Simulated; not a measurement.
# HPt, a composed functional: a self-consistent calculation at fixed positions

Program: an electronic-structure code (development build), plane waves with its own PAW datasets. The cell is a crystal's, with a point defect. It was generated, and needn't be a real material.

## Input

Lengths are in Å, energies in eV and positions fractional. Keys for the starting density, mixing and convergence are left out.

```yaml
crystal:
  lattice:
    - [3.700235, 0.004774, -0.005607]
    - [-1.845983, 3.207266, -0.012483]
    - [-0.003666, -0.011542, 2.402415]
  atoms:
    - { symbol: H, position: [0.249812, 0.559722, 0.59258] }
    - { symbol: Pt, position: [0.970378, 0.012325, 0.052345] }
kpoints:
  mp_grid: { grid: [6, 6, 7], shift: [0.0, 0.5, 0.5] }
magnetization:
  spin_polarized: false
scf:
  occupations: { method: cold, width: 0.0225 }
  lower_state_search: "off"
hamiltonian:
  pseudopotentials: { kind: paw }
  xc: { exchange: r2scan, correlation: pbesol }
basis:
  ecutwfc: 500
```

## Result

- Free energy: -12563.7858 eV per cell, -6281.8929 eV per atom (its zero depends on the PAW datasets)
- Energy extrapolated to zero smearing: -12563.7857 eV per cell
- Valence electrons: 19
- k-points at the start of the run: 126
- Spin: not polarised

Electrons near each atom are the smooth valence density's integral over a sphere (radii in Å: H 0.66, Pt 1.40). The spheres may overlap, only waves up to 11 Å⁻¹ are summed, and the values aren't ionic charges.

| Atom | Electrons |
|---|---|
| H 1 | 0.49 |
| Pt 2 | 16.94 |

Long-wave Fourier components of the smooth valence density, as its integral over the cell times exp(-iG·r), in electrons:

| h k l | d, Å | Re | Im |
|---|---|---|---|
| 0 1 0 | 3.209 | 10.8 | -0.72 |
| 1 0 0 | 3.209 | 11.3 | 1.48 |
| 1 -1 0 | 3.202 | 10.8 | 3.58 |
| 0 0 1 | 2.402 | 7.69 | -2.48 |
| 0 1 -1 | 1.932 | 6.21 | 1.60 |
| 1 0 -1 | 1.930 | 5.09 | 3.21 |
| 1 -1 1 | 1.924 | 5.92 | -0.67 |
| 1 -1 -1 | 1.920 | 5.20 | 3.17 |
| 1 0 1 | 1.916 | 6.07 | -0.60 |
| 0 1 1 | 1.915 | 5.68 | -2.62 |
| 1 1 0 | 1.854 | 5.61 | 0.90 |
| 1 -2 0 | 1.850 | 5.41 | 1.61 |
| 2 -1 0 | 1.850 | 5.27 | 2.52 |
| 0 2 0 | 1.605 | 4.15 | -0.66 |

This state isn't known to be the ground state.
